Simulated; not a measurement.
# Ho2H6, PBE: a self-consistent calculation at fixed positions

Program: an electronic-structure code (development build), plane waves with its own PAW datasets. The cell is a known structure type with other elements put in, at an estimated volume. It was generated, and needn't be a real material.

## Input

Lengths are in Å, energies in eV and positions fractional. Keys for the starting density, mixing and convergence are left out.

```yaml
crystal:
  lattice:
    - [4.15718318, 0.0, 0.0]
    - [0.0, 4.15718318, 0.0]
    - [0.0, 0.0, 4.15718318]
  atoms:
    - { symbol: Ho, position: [0.0, 0.0, 0.0], spin: -4.0 }
    - { symbol: Ho, position: [0.5, 0.5, 0.5], spin: 4.0 }
    - { symbol: H, position: [0.25, 0.0, 0.5] }
    - { symbol: H, position: [0.5, 0.75, 0.0] }
    - { symbol: H, position: [0.75, 0.0, 0.5] }
    - { symbol: H, position: [0.5, 0.25, 0.0] }
    - { symbol: H, position: [0.0, 0.5, 0.75] }
    - { symbol: H, position: [0.0, 0.5, 0.25] }
kpoints:
  mp_grid: { grid: [4, 4, 4], shift: [0.0, 0.0, 0.0] }
magnetization:
  spin_polarized: true
scf:
  occupations: { method: fermi_dirac, width: 0.0835 }
hamiltonian:
  pseudopotentials: { kind: paw }
  xc: pbe
basis:
  ecutwfc: 420
```

## Result

- Free energy: -22737.6198 eV per cell, -2842.2025 eV per atom (its zero depends on the PAW datasets)
- Valence electrons: 48
- Spin: collinear
- Total spin moment of the cell: about 0.0 μB

Electrons near each atom are the smooth valence density's integral over a sphere (radii in Å: Ho 1.40, H 0.66). The spheres may overlap, only waves up to 11 Å⁻¹ are summed, and the values aren't ionic charges. The spin moments are the program's own, from other spheres that don't overlap.

| Atom | Electrons | Spin moment, μB |
|---|---|---|
| Ho 1 | 18.81 | -3.76 |
| Ho 2 | 18.81 | 3.76 |
| H 3 | 0.66 | 0.00 |
| H 4 | 0.66 | 0.00 |
| H 5 | 0.66 | 0.00 |
| H 6 | 0.66 | 0.00 |
| H 7 | 0.66 | 0.00 |
| H 8 | 0.66 | 0.00 |

Long-wave Fourier components of the smooth valence density, as the integral over the cell of the density times exp(-iG·r), in electrons:

| h k l | d, Å | Re | Im |
|---|---|---|---|
| 0 1 1 | 2.940 | 25.0 | 0.00 |
| 0 1 -1 | 2.940 | 25.0 | 0.00 |
| 1 0 1 | 2.940 | 25.0 | 0.00 |
| 1 0 -1 | 2.940 | 25.0 | 0.00 |
| 1 1 0 | 2.940 | 25.0 | 0.00 |
| 1 -1 0 | 2.940 | 25.0 | 0.00 |
| 0 0 2 | 2.079 | 20.5 | 0.00 |
| 0 2 0 | 2.079 | 20.5 | 0.00 |
| 2 0 0 | 2.079 | 20.5 | 0.00 |
| 0 1 2 | 1.859 | 1.64 | 0.00 |
| 0 1 -2 | 1.859 | 1.64 | 0.00 |
| 0 2 1 | 1.859 | -1.64 | 0.00 |
| 0 2 -1 | 1.859 | -1.64 | 0.00 |
| 1 0 2 | 1.859 | -1.64 | 0.00 |

This state isn't known to be the ground state. An open f shell has many self-consistent states, and a run often ends in a higher one.
